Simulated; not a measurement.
# Pr4Sn2Zn10, a composed functional: a self-consistent calculation at fixed positions

Program: an electronic-structure code (development build), plane waves with its own PAW datasets. The cell is a known structure type with other elements put in, at an estimated volume. It was generated, and needn't be a real material.

## Input

Lengths are in Å, energies in eV and positions fractional. Keys for the starting density, mixing and convergence are left out.

```yaml
crystal:
  lattice:
    - [4.495108, 0.0, 0.0]
    - [2.247554, -8.339803, 0.0]
    - [0.0, 0.0, -9.159134]
  atoms:
    - { symbol: Pr, position: [0.79598, 0.40804, 0.75] }
    - { symbol: Pr, position: [0.20402, 0.59196, 0.25] }
    - { symbol: Pr, position: [0.0, 0.0, 0.0] }
    - { symbol: Pr, position: [0.0, 0.0, 0.5] }
    - { symbol: Sn, position: [0.44534, 0.10932, 0.75] }
    - { symbol: Sn, position: [0.55466, 0.89068, 0.25] }
    - { symbol: Zn, position: [0.18592, 0.62816, 0.89153] }
    - { symbol: Zn, position: [0.81408, 0.37184, 0.39153] }
    - { symbol: Zn, position: [0.81408, 0.37184, 0.10847] }
    - { symbol: Zn, position: [0.18592, 0.62816, 0.60847] }
    - { symbol: Zn, position: [0.34439, 0.31122, 0.98261] }
    - { symbol: Zn, position: [0.65561, 0.68878, 0.48261] }
    - { symbol: Zn, position: [0.65561, 0.68878, 0.01739] }
    - { symbol: Zn, position: [0.34439, 0.31122, 0.51739] }
    - { symbol: Zn, position: [0.60514, 0.78972, 0.75] }
    - { symbol: Zn, position: [0.39486, 0.21028, 0.25] }
kpoints:
  mp_grid: { grid: [4, 2, 2], shift: [0.0, 0.0, 0.0] }
magnetization:
  spin_polarized: false
scf:
  occupations: { method: fermi_dirac }
  lower_state_search: "off"
hamiltonian:
  pseudopotentials: { kind: paw }
  xc:
    exchange: { pbe: { weight: 1.0, kappa: 1.082, mu: 0.152 } }
    correlation: pbe
basis:
  ecutwfc: 420
```

## Result

- Free energy: -72300.3069 eV per cell, -4518.7692 eV per atom (its zero depends on the PAW datasets)
- Energy extrapolated to zero smearing: -72299.3428 eV per cell
- Valence electrons: 200
- k-points at the start of the run: 12
- Spin: not polarised

Electrons near each atom are the smooth valence density's integral over a sphere (radii in Å: Pr 1.40, Sn 1.40, Zn 1.40). The spheres may overlap, only waves up to 11 Å⁻¹ are summed, and the values aren't ionic charges.

| Atom | Electrons |
|---|---|
| Pr 1 | 10.41 |
| Pr 2 | 10.41 |
| Pr 3 | 10.31 |
| Pr 4 | 10.31 |
| Sn 5 | 12.39 |
| Sn 6 | 12.39 |
| Zn 7 | 11.31 |
| Zn 8 | 11.31 |
| Zn 9 | 11.31 |
| Zn 10 | 11.31 |
| Zn 11 | 11.35 |
| Zn 12 | 11.35 |
| Zn 13 | 11.35 |
| Zn 14 | 11.35 |
| Zn 15 | 11.21 |
| Zn 16 | 11.21 |

Long-wave Fourier components of the smooth valence density, as its integral over the cell times exp(-iG·r), in electrons:

| h k l | d, Å | Re | Im |
|---|---|---|---|
| 0 1 0 | 8.340 | -19.3 | 0.00 |
| 0 1 1 | 6.167 | -9.77 | 0.00 |
| 0 1 -1 | 6.167 | 9.77 | 0.00 |
| 0 0 2 | 4.580 | 5.95 | 0.00 |
| 1 0 0 | 4.340 | -20.8 | 0.00 |
| 1 1 0 | 4.340 | -20.8 | 0.00 |
| 0 2 0 | 4.170 | -20.3 | 0.00 |
| 0 1 2 | 4.014 | -11.5 | 0.00 |
| 0 1 -2 | 4.014 | -11.5 | 0.00 |
| 1 0 1 | 3.922 | 6.06 | 0.00 |
| 1 0 -1 | 3.922 | -6.06 | 0.00 |
| 1 1 1 | 3.922 | -6.06 | 0.00 |
| 1 1 -1 | 3.922 | 6.06 | 0.00 |
| 0 2 1 | 3.795 | 17.6 | 0.00 |

This state isn't known to be the ground state.
